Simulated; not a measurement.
# F8C4H4, PBE: a self-consistent calculation at fixed positions

Program: an electronic-structure code (development build), plane waves with its own PAW datasets. The cell is a known structure type with other elements put in, at an estimated volume. It was generated, and needn't be a real material.

## Input

Lengths are in Å, energies in eV and positions fractional. Keys for the starting density, mixing and convergence are left out.

```yaml
crystal:
  lattice:
    - [5.565656, 0.0, 0.0]
    - [0.0, 6.221455, 0.0]
    - [-2.495962, 0.0, 5.070222]
  atoms:
    - { symbol: F, position: [0.3209, 0.60589, 0.1777] }
    - { symbol: F, position: [0.6791, 0.10589, 0.3223] }
    - { symbol: F, position: [0.6791, 0.39411, 0.8223] }
    - { symbol: F, position: [0.3209, 0.89411, 0.6777] }
    - { symbol: F, position: [0.1674, 0.39221, 0.7948] }
    - { symbol: F, position: [0.8326, 0.89221, 0.7052] }
    - { symbol: F, position: [0.8326, 0.60779, 0.2052] }
    - { symbol: F, position: [0.1674, 0.10779, 0.2948] }
    - { symbol: C, position: [0.3553, 0.5033, 0.0006] }
    - { symbol: C, position: [0.6447, 0.0033, 0.4994] }
    - { symbol: C, position: [0.6447, 0.4967, 0.9994] }
    - { symbol: C, position: [0.3553, 0.9967, 0.5006] }
    - { symbol: H, position: [0.008, 0.395, 0.812] }
    - { symbol: H, position: [0.992, 0.895, 0.688] }
    - { symbol: H, position: [0.992, 0.605, 0.188] }
    - { symbol: H, position: [0.008, 0.105, 0.312] }
kpoints:
  mp_grid: { grid: [4, 3, 4], shift: [0.5, 0.0, 0.0] }
magnetization:
  spin_polarized: false
scf:
  occupations: { method: methfessel_paxton, width: 0.1643 }
  lower_state_search: "off"
hamiltonian:
  pseudopotentials: { kind: paw }
  xc: pbe
total_charge: -2
basis:
  ecutwfc: 420
```

## Result

- Free energy: -7488.0118 eV per cell, -468.0007 eV per atom (its zero depends on the PAW datasets)
- Energy extrapolated to zero smearing: -7488.0026 eV per cell
- Valence electrons: 78
- k-points at the start of the run: 16
- Spin: not polarised

Electrons near each atom are the smooth valence density's integral over a sphere (radii in Å: F 0.96, C 1.06, H 0.66). The spheres may overlap, only waves up to 11 Å⁻¹ are summed, and the values aren't ionic charges.

| Atom | Electrons |
|---|---|
| F 1 | 6.96 |
| F 2 | 6.96 |
| F 3 | 6.96 |
| F 4 | 6.96 |
| F 5 | 7.03 |
| F 6 | 7.03 |
| F 7 | 7.03 |
| F 8 | 7.03 |
| C 9 | 5.33 |
| C 10 | 5.33 |
| C 11 | 5.33 |
| C 12 | 5.33 |
| H 13 | 1.14 |
| H 14 | 1.14 |
| H 15 | 1.14 |
| H 16 | 1.14 |

Long-wave Fourier components of the smooth valence density, as its integral over the cell times exp(-iG·r), in electrons:

| h k l | d, Å | Re | Im |
|---|---|---|---|
| 1 0 0 | 4.993 | -3.43 | 0.00 |
| 0 1 1 | 3.930 | -25.2 | 0.00 |
| 0 1 -1 | 3.930 | -25.2 | 0.00 |
| 1 1 0 | 3.894 | 0.71 | 0.00 |
| 1 -1 0 | 3.894 | -0.71 | 0.00 |
| 1 1 -1 | 3.781 | 7.27 | 0.00 |
| 1 -1 -1 | 3.781 | 7.27 | 0.00 |
| 0 2 0 | 3.111 | 19.0 | 0.00 |
| 1 0 -2 | 2.818 | -4.52 | 0.00 |
| 1 1 1 | 2.675 | 5.29 | 0.00 |
| 1 -1 1 | 2.675 | 5.29 | 0.00 |
| 0 2 1 | 2.651 | -36.8 | 0.00 |
| 0 2 -1 | 2.651 | 36.8 | 0.00 |
| 1 2 0 | 2.640 | -4.27 | 0.00 |

This state isn't known to be the ground state.
